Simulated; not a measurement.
# OV, a composed functional: a self-consistent calculation at fixed positions

Program: an electronic-structure code (development build), plane waves with its own PAW datasets. The cell is strained, with displaced atoms. It was generated, and needn't be a real material.

## Input

Lengths are in Å, energies in eV and positions fractional. Keys for the starting density, mixing and convergence are left out.

```yaml
crystal:
  lattice:
    - [-0.012054, 2.001285, 2.029093]
    - [1.997153, -0.023738, 2.040777]
    - [1.982681, 1.998496, -0.009265]
  atoms:
    - { symbol: O, position: [0.99328, 0.057575, 0.031034] }
    - { symbol: V, position: [0.491067, 0.450425, 0.536019], spin: 2.0 }
kpoints:
  mp_grid: { grid: [8, 8, 8], shift: [0, 0, 0] }
magnetization:
  spin_polarized: true
scf:
  occupations: { method: fermi_dirac, width: 0.0908 }
hamiltonian:
  pseudopotentials: { kind: paw }
  xc:
    exchange: pbe
    correlation: pbe
    exx: { coeff: 0.331, omega: 0.132 }
basis:
  ecutwfc: 420
```

## Result

- Free energy: -3478.7494 eV per cell, -1739.3747 eV per atom (its zero depends on the PAW datasets)
- Energy extrapolated to zero smearing: -3478.7493 eV per cell
- Valence electrons: 19
- k-points at the start of the run: 260
- Spin: collinear
- Total spin moment of the cell: about 3.0 μB

Electrons near each atom are the smooth valence density's integral over a sphere (radii in Å: O 0.95, V 1.40). The spheres may overlap, only waves up to 11 Å⁻¹ are summed, and the values aren't ionic charges. The spin moments are the program's own, from other spheres that don't overlap.

| Atom | Electrons | Spin moment, μB |
|---|---|---|
| O 1 | 6.05 | 0.12 |
| V 2 | 13.66 | 1.95 |

Long-wave Fourier components of the smooth valence density, as its integral over the cell times exp(-iG·r), in electrons:

| h k l | d, Å | Re | Im |
|---|---|---|---|
| 0 1 0 | 2.347 | -3.13 | -3.49 |
| 1 0 0 | 2.329 | -3.24 | -0.24 |
| 0 0 1 | 2.324 | -3.13 | 0.84 |
| 1 1 1 | 2.310 | -3.59 | -2.81 |
| 1 1 0 | 2.039 | 8.63 | 1.14 |
| 1 0 1 | 2.011 | 8.90 | -1.47 |
| 0 1 1 | 1.996 | 8.43 | -1.16 |
| 0 1 -1 | 1.440 | 4.69 | 1.51 |
| 1 2 1 | 1.427 | 4.13 | 0.22 |
| 1 -1 0 | 1.426 | 4.85 | -0.21 |
| 1 0 -1 | 1.426 | 4.93 | 1.36 |
| 2 1 1 | 1.425 | 4.84 | -0.08 |
| 1 1 2 | 1.407 | 4.54 | -1.33 |
| 1 2 0 | 1.231 | -1.07 | -2.17 |

This state isn't known to be the ground state.
